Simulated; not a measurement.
# SH2, PBE: a self-consistent calculation at fixed positions

Program: an electronic-structure code (development build), plane waves with its own PAW datasets. The system is an isolated atom, molecule or cluster in a periodic box.

## Input

Lengths are in Å, energies in eV and positions fractional. Keys for the starting density, mixing and convergence are left out.

```yaml
crystal:
  lattice:
    - [12.244285, 0.0, 0.0]
    - [0.0, 11.242569, 0.0]
    - [0.0, 0.0, 11.966799]
  atoms:
    - { symbol: S, position: [0.527057121, 0.471192596, 0.451880695] }
    - { symbol: H, position: [0.432643899, 0.523849155, 0.442676049] }
    - { symbol: H, position: [0.567356101, 0.528807404, 0.557323951] }
kpoints:
  mp_grid: { grid: [1, 1, 1], shift: [0.0, 0.0, 0.0] }
magnetization:
  spin_polarized: false
scf:
  occupations: { method: gaussian, width: 0.0532 }
  lower_state_search: "off"
hamiltonian:
  pseudopotentials: { kind: paw }
  xc: pbe
basis:
  ecutwfc: 420
```

## Result

- Free energy: -933.7956 eV per cell, -311.2652 eV per atom (its zero depends on the PAW datasets)
- Energy extrapolated to zero smearing: -933.7956 eV per cell
- Valence electrons: 8
- k-points at the start of the run: 1
- Spin: not polarised

Electrons near each atom are the smooth valence density's integral over a sphere (radii in Å: S 1.32, H 0.66). The spheres may overlap, only waves up to 11 Å⁻¹ are summed, and the values aren't ionic charges.

| Atom | Electrons |
|---|---|
| S 1 | 5.52 |
| H 2 | 0.80 |
| H 3 | 0.62 |

Long-wave Fourier components of the smooth valence density, as its integral over the cell times exp(-iG·r), in electrons:

| h k l | d, Å | Re | Im |
|---|---|---|---|
| 1 0 0 | 12.244 | -7.41 | 1.00 |
| 0 0 1 | 11.967 | -7.24 | -1.75 |
| 0 1 0 | 11.243 | -7.42 | -0.76 |
| 1 0 1 | 8.558 | 6.80 | 0.74 |
| 1 0 -1 | 8.558 | 6.62 | -2.52 |
| 1 1 0 | 8.281 | 6.99 | -0.19 |
| 1 -1 0 | 8.281 | 6.74 | -1.65 |
| 0 1 1 | 8.194 | 6.45 | 2.31 |
| 0 1 -1 | 8.194 | 6.97 | -0.92 |
| 1 1 1 | 6.810 | -6.17 | -1.42 |
| 1 1 -1 | 6.810 | -6.50 | 1.74 |
| 1 -1 1 | 6.810 | -6.43 | 0.06 |
| 1 -1 -1 | 6.810 | -5.79 | 2.92 |
| 2 0 0 | 6.122 | 5.86 | -1.68 |

This state isn't known to be the ground state.
